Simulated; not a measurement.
# C8Ca4, r2SCAN: a self-consistent calculation at fixed positions

Program: an electronic-structure code (development build), plane waves with its own PAW datasets. The cell is strained, with displaced atoms. It was generated, and needn't be a real material.

## Input

Lengths are in Å, energies in eV and positions fractional. Keys for the starting density, mixing and convergence are left out.

```yaml
crystal:
  lattice:
    - [4.16607815, 6.04862508, 0.0605294]
    - [4.13498061, -6.04099488, 0.06991842]
    - [0.10876818, 0.24166801, -3.90955098]
  atoms:
    - { symbol: C, position: [0.31136496, 0.04972857, 0.81019485] }
    - { symbol: C, position: [0.6996104, 0.9408604, 0.18985678] }
    - { symbol: Ca, position: [0.51247449, 0.22729544, 0.2646596] }
    - { symbol: Ca, position: [0.48070141, 0.76855944, 0.73942447] }
    - { symbol: Ca, position: [0.98361809, 0.76470248, 0.21967561] }
    - { symbol: Ca, position: [0.01827369, 0.23377111, 0.77738016] }
    - { symbol: C, position: [0.19554735, 0.94130975, 0.67815854] }
    - { symbol: C, position: [0.80646073, 0.05909644, 0.31644036] }
    - { symbol: C, position: [0.75386475, 0.43195569, 0.69243727] }
    - { symbol: C, position: [0.25641605, 0.5755149, 0.31479151] }
    - { symbol: C, position: [0.74820757, 0.56870108, 0.80490549] }
    - { symbol: C, position: [0.26206486, 0.43053631, 0.1819485] }
kpoints:
  mp_grid: { grid: [3, 3, 5], shift: [0.5, 0.5, 0.0] }
magnetization:
  spin_polarized: false
scf:
  occupations: { method: fermi_dirac }
  lower_state_search: "off"
hamiltonian:
  pseudopotentials: { kind: paw }
  xc: r2scan
basis:
  ecutwfc: 500
```

## Result

- Free energy: -9294.5455 eV per cell, -774.5455 eV per atom (its zero depends on the PAW datasets)
- Energy extrapolated to zero smearing: -9294.5455 eV per cell
- Valence electrons: 72
- k-points at the start of the run: 23
- Spin: not polarised

Electrons near each atom are the smooth valence density's integral over a sphere (radii in Å: C 1.06, Ca 1.40). The spheres may overlap, only waves up to 11 Å⁻¹ are summed, and the values aren't ionic charges.

| Atom | Electrons |
|---|---|
| C 1 | 4.80 |
| C 2 | 4.81 |
| Ca 3 | 8.41 |
| Ca 4 | 8.42 |
| Ca 5 | 8.40 |
| Ca 6 | 8.40 |
| C 7 | 4.78 |
| C 8 | 4.81 |
| C 9 | 4.68 |
| C 10 | 4.45 |
| C 11 | 4.69 |
| C 12 | 4.45 |

Long-wave Fourier components of the smooth valence density, as its integral over the cell times exp(-iG·r), in electrons:

| h k l | d, Å | Re | Im |
|---|---|---|---|
| 1 0 0 | 6.848 | -0.43 | -0.32 |
| 0 1 0 | 6.830 | 4.35 | 0.39 |
| 1 -1 0 | 6.033 | -0.37 | -0.16 |
| 1 1 0 | 4.151 | -0.07 | -0.17 |
| 0 0 1 | 3.911 | 1.05 | 0.19 |
| 2 -1 0 | 3.623 | 7.44 | 0.10 |
| 1 -2 0 | 3.616 | -0.62 | 0.20 |
| 1 0 1 | 3.464 | 3.20 | 0.16 |
| 0 1 -1 | 3.432 | -0.05 | 0.42 |
| 2 0 0 | 3.424 | 4.73 | 1.45 |
| 0 2 0 | 3.415 | -9.26 | -0.33 |
| 1 -1 1 | 3.379 | -1.70 | -0.34 |
| 0 1 1 | 3.357 | -0.31 | -0.19 |
| 1 0 -1 | 3.332 | -0.50 | -0.10 |

This state isn't known to be the ground state.
